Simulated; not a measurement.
# Ni2Hg2, PBE: a self-consistent calculation at fixed positions

Program: an electronic-structure code (development build), plane waves with its own PAW datasets. The cell is strained, with displaced atoms. It was generated, and needn't be a real material.

## Input

Lengths are in Å, energies in eV and positions fractional. Keys for the starting density, mixing and convergence are left out.

```yaml
crystal:
  lattice:
    - [2.962798, -0.065205, -2.998981]
    - [-0.022319, 3.059579, 0.040768]
    - [3.118833, 0.020566, 3.147314]
  atoms:
    - { symbol: Ni, position: [0.024387, 0.512366, 0.475896] }
    - { symbol: Ni, position: [0.514517, 0.479127, 0.023047] }
    - { symbol: Hg, position: [0.962272, 0.979663, 0.020995] }
    - { symbol: Hg, position: [0.493855, 0.997061, 0.474424] }
kpoints:
  mp_grid: { grid: [4, 6, 4], shift: [0.0, 0.5, 0.5] }
magnetization:
  spin_polarized: false
scf:
  occupations: { method: fermi_dirac, width: 0.0518 }
  lower_state_search: "off"
hamiltonian:
  pseudopotentials: { kind: paw }
  xc: pbe
basis:
  ecutwfc: 420
```

## Result

- Free energy: -39304.4992 eV per cell, -9826.1248 eV per atom (its zero depends on the PAW datasets)
- Energy extrapolated to zero smearing: -39304.4852 eV per cell
- Valence electrons: 76
- k-points at the start of the run: 48
- Spin: not polarised

Electrons near each atom are the smooth valence density's integral over a sphere (radii in Å: Ni 1.38, Hg 1.40). The spheres may overlap, only waves up to 11 Å⁻¹ are summed, and the values aren't ionic charges.

| Atom | Electrons |
|---|---|
| Ni 1 | 17.79 |
| Ni 2 | 17.86 |
| Hg 3 | 18.90 |
| Hg 4 | 18.91 |

Long-wave Fourier components of the smooth valence density, as its integral over the cell times exp(-iG·r), in electrons:

| h k l | d, Å | Re | Im |
|---|---|---|---|
| 0 0 1 | 4.431 | 0.08 | -9.26 |
| 1 0 0 | 4.214 | -0.54 | 2.09 |
| 1 0 -1 | 3.070 | -2.46 | 6.47 |
| 0 1 0 | 3.058 | -2.14 | 1.12 |
| 1 0 1 | 3.038 | -2.18 | 7.09 |
| 0 1 1 | 2.527 | 0.14 | -0.82 |
| 1 -1 0 | 2.511 | -0.33 | -0.88 |
| 0 1 -1 | 2.507 | -0.10 | -2.03 |
| 1 1 0 | 2.441 | -0.34 | 6.31 |
| 0 0 2 | 2.215 | 38.9 | 0.64 |
| 1 -1 -1 | 2.197 | 39.7 | -2.55 |
| 1 -1 1 | 2.172 | 39.0 | -1.80 |
| 1 1 1 | 2.139 | 38.7 | 1.77 |
| 1 1 -1 | 2.137 | 37.1 | 1.08 |

This state isn't known to be the ground state.
